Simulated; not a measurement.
# Na2Pt2S2, PBE: a self-consistent calculation at fixed positions

Program: an electronic-structure code (development build), plane waves with its own PAW datasets. The cell is a known structure type with other elements put in, at an estimated volume. It was generated, and needn't be a real material.

## Input

Lengths are in Å, energies in eV and positions fractional. Keys for the starting density, mixing and convergence are left out.

```yaml
crystal:
  lattice:
    - [2.907922, 3.556171, 0.0]
    - [2.907922, -3.556171, 0.0]
    - [0.0, 0.0, -5.778176]
  atoms:
    - { symbol: Na, position: [0.3753, 0.6247, 0.75] }
    - { symbol: Na, position: [0.6247, 0.3753, 0.25] }
    - { symbol: Pt, position: [0.0, 0.0, 0.0] }
    - { symbol: Pt, position: [0.0, 0.0, 0.5] }
    - { symbol: S, position: [0.8, 0.2, 0.75] }
    - { symbol: S, position: [0.2, 0.8, 0.25] }
kpoints:
  mp_grid: { grid: [4, 4, 3], shift: [0.5, 0.5, 0.0] }
magnetization:
  spin_polarized: false
scf:
  occupations: { method: fermi_dirac }
  lower_state_search: "off"
hamiltonian:
  pseudopotentials: { kind: paw }
  xc: pbe
total_charge: 1
basis:
  ecutwfc: 420
```

## Result

- Free energy: -29832.7196 eV per cell, -4972.1199 eV per atom (its zero depends on the PAW datasets)
- Energy extrapolated to zero smearing: -29832.6829 eV per cell
- Valence electrons: 65
- k-points at the start of the run: 12
- Spin: not polarised

Electrons near each atom are the smooth valence density's integral over a sphere (radii in Å: Na 1.40, Pt 1.40, S 1.32). The spheres may overlap, only waves up to 11 Å⁻¹ are summed, and the values aren't ionic charges.

| Atom | Electrons |
|---|---|
| Na 1 | 8.22 |
| Na 2 | 8.22 |
| Pt 3 | 17.50 |
| Pt 4 | 17.50 |
| S 5 | 6.16 |
| S 6 | 6.16 |

Long-wave Fourier components of the smooth valence density, as its integral over the cell times exp(-iG·r), in electrons:

| h k l | d, Å | Re | Im |
|---|---|---|---|
| 1 0 0 | 4.502 | 20.1 | 0.00 |
| 0 1 0 | 4.502 | 20.1 | 0.00 |
| 1 -1 0 | 3.556 | 19.5 | 0.00 |
| 1 0 1 | 3.551 | 3.77 | 0.00 |
| 1 0 -1 | 3.551 | -3.77 | 0.00 |
| 0 1 1 | 3.551 | -3.77 | 0.00 |
| 0 1 -1 | 3.551 | 3.77 | 0.00 |
| 1 -1 1 | 3.029 | -16.3 | 0.00 |
| 1 -1 -1 | 3.029 | 16.3 | 0.00 |
| 1 1 0 | 2.908 | 38.9 | 0.00 |
| 0 0 2 | 2.889 | 2.99 | 0.00 |
| 0 1 2 | 2.432 | 24.8 | 0.00 |
| 0 1 -2 | 2.432 | 24.8 | 0.00 |
| 1 0 2 | 2.432 | 24.8 | 0.00 |

This state isn't known to be the ground state.
